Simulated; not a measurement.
# Sn4F10O2, BLYP: a self-consistent calculation at fixed positions

Program: an electronic-structure code (development build), plane waves with its own PAW datasets. The cell is a known structure type with other elements put in, at an estimated volume, with no exact symmetry. It was generated, and needn't be a real material.

## Input

Lengths are in Å, energies in eV and positions fractional. Keys for the starting density, mixing and convergence are left out.

```yaml
crystal:
  lattice:
    - [4.37365015, 3.31369905, 0.09382699]
    - [4.34958824, -3.28051966, 0.06992244]
    - [-0.96112647, -3.32706204, -7.47714249]
  atoms:
    - { symbol: Sn, position: [0.688623, 0.028637, 0.664273] }
    - { symbol: Sn, position: [0.295255, 0.966455, 0.326987] }
    - { symbol: Sn, position: [0.991055, 0.505183, 0.49253] }
    - { symbol: Sn, position: [0.498044, 0.489015, 0.995026] }
    - { symbol: F, position: [0.777638, 0.2681, 0.507214] }
    - { symbol: F, position: [0.228301, 0.719384, 0.497238] }
    - { symbol: F, position: [0.155426, 0.381512, 0.760276] }
    - { symbol: F, position: [0.853351, 0.60246, 0.237826] }
    - { symbol: F, position: [0.083658, 0.877053, 0.794565] }
    - { symbol: F, position: [0.329169, 0.705742, 0.204219] }
    - { symbol: F, position: [0.909238, 0.112605, 0.203212] }
    - { symbol: F, position: [0.673862, 0.307107, 0.798752] }
    - { symbol: F, position: [0.661024, 0.795913, 0.851557] }
    - { symbol: F, position: [0.343493, 0.198672, 0.154507] }
    - { symbol: O, position: [0.707578, 0.789834, 0.503772] }
    - { symbol: O, position: [0.303175, 0.186332, 0.498832] }
kpoints:
  mp_grid: { grid: [4, 4, 3], shift: [0.0, 0.0, 0.5] }
magnetization:
  spin_polarized: false
scf:
  occupations: { method: fermi_dirac }
  lower_state_search: "off"
hamiltonian:
  pseudopotentials: { kind: paw }
  xc: blyp
basis:
  ecutwfc: 420
```

## Result

- Free energy: -33410.4557 eV per cell, -2088.1535 eV per atom (its zero depends on the PAW datasets)
- Energy extrapolated to zero smearing: -33410.4557 eV per cell
- Valence electrons: 138
- k-points at the start of the run: 26
- Spin: not polarised

Electrons near each atom are the smooth valence density's integral over a sphere (radii in Å: Sn 1.40, F 0.96, O 0.95). The spheres may overlap, only waves up to 11 Å⁻¹ are summed, and the values aren't ionic charges.

| Atom | Electrons |
|---|---|
| Sn 1 | 13.18 |
| Sn 2 | 13.36 |
| Sn 3 | 13.08 |
| Sn 4 | 11.87 |
| F 5 | 6.82 |
| F 6 | 6.82 |
| F 7 | 6.72 |
| F 8 | 6.76 |
| F 9 | 6.76 |
| F 10 | 6.79 |
| F 11 | 6.79 |
| F 12 | 6.74 |
| F 13 | 6.74 |
| F 14 | 6.76 |
| O 15 | 5.89 |
| O 16 | 5.88 |

Long-wave Fourier components of the smooth valence density, as its integral over the cell times exp(-iG·r), in electrons:

| h k l | d, Å | Re | Im |
|---|---|---|---|
| 0 0 1 | 7.446 | -20.3 | -0.35 |
| 1 0 -1 | 5.109 | 2.13 | 0.79 |
| 0 1 0 | 5.061 | 0.59 | 0.17 |
| 1 0 0 | 4.817 | -2.86 | 0.38 |
| 0 1 1 | 4.808 | -3.31 | -1.68 |
| 1 1 0 | 4.316 | -1.09 | -0.05 |
| 1 1 -1 | 3.993 | 39.9 | 0.94 |
| 1 0 -2 | 3.791 | -12.2 | 0.86 |
| 0 1 -1 | 3.756 | -12.5 | -0.45 |
| 0 0 2 | 3.723 | -5.01 | 0.49 |
| 1 1 1 | 3.520 | -2.56 | 0.50 |
| 0 1 2 | 3.460 | -32.7 | -2.55 |
| 1 0 1 | 3.451 | -33.3 | -1.58 |
| 1 -1 -1 | 3.297 | 41.1 | -1.34 |

This state isn't known to be the ground state.
